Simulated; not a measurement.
# Cu2Sn2, PBE: a self-consistent calculation at fixed positions

Program: an electronic-structure code (development build), plane waves with its own PAW datasets. The cell is a known structure type with other elements put in, at an estimated volume. It was generated, and needn't be a real material.

## Input

Lengths are in Å, energies in eV and positions fractional. Keys for the starting density, mixing and convergence are left out.

```yaml
crystal:
  lattice:
    - [1.954113, 3.384618, 0.0]
    - [-1.954113, 3.384618, 0.0]
    - [0.0, 0.0, 5.995071]
  atoms:
    - { symbol: Cu, position: [0.0, 0.0, 0.0] }
    - { symbol: Cu, position: [0.0, 0.0, 0.5] }
    - { symbol: Sn, position: [0.33333, 0.33334, 0.25] }
    - { symbol: Sn, position: [0.66666, 0.66667, 0.75] }
kpoints:
  mp_grid: { grid: [5, 5, 3], shift: [0.0, 0.0, 0.0] }
magnetization:
  spin_polarized: false
scf:
  occupations: { method: fermi_dirac }
  lower_state_search: "off"
hamiltonian:
  pseudopotentials: { kind: paw }
  xc: pbe
basis:
  ecutwfc: 420
```

## Result

- Free energy: -25298.3509 eV per cell, -6324.5877 eV per atom (its zero depends on the PAW datasets)
- Energy extrapolated to zero smearing: -25298.3176 eV per cell
- Valence electrons: 66
- k-points at the start of the run: 10
- Spin: not polarised

Electrons near each atom are the smooth valence density's integral over a sphere (radii in Å: Cu 1.40, Sn 1.40). The spheres may overlap, only waves up to 11 Å⁻¹ are summed, and the values aren't ionic charges.

| Atom | Electrons |
|---|---|
| Cu 1 | 18.55 |
| Cu 2 | 18.55 |
| Sn 3 | 12.24 |
| Sn 4 | 12.24 |

Long-wave Fourier components of the smooth valence density, as its integral over the cell times exp(-iG·r), in electrons:

| h k l | d, Å | Re | Im |
|---|---|---|---|
| 1 1 0 | 3.385 | 21.6 | 0.00 |
| 0 1 0 | 3.385 | 21.6 | 0.00 |
| 1 0 0 | 3.385 | 21.6 | 0.00 |
| 0 0 2 | 2.998 | 12.9 | 0.00 |
| 1 1 1 | 2.947 | 13.8 | 0.00 |
| 1 1 -1 | 2.947 | -13.8 | 0.00 |
| 0 1 1 | 2.947 | -13.8 | 0.00 |
| 0 1 -1 | 2.947 | 13.8 | 0.00 |
| 1 0 1 | 2.947 | -13.8 | 0.00 |
| 1 0 -1 | 2.947 | 13.8 | 0.00 |
| 0 1 2 | 2.244 | 30.7 | 0.00 |
| 0 1 -2 | 2.244 | 30.7 | 0.00 |
| 1 0 2 | 2.244 | 30.7 | 0.00 |
| 1 0 -2 | 2.244 | 30.7 | 0.00 |

This state isn't known to be the ground state.
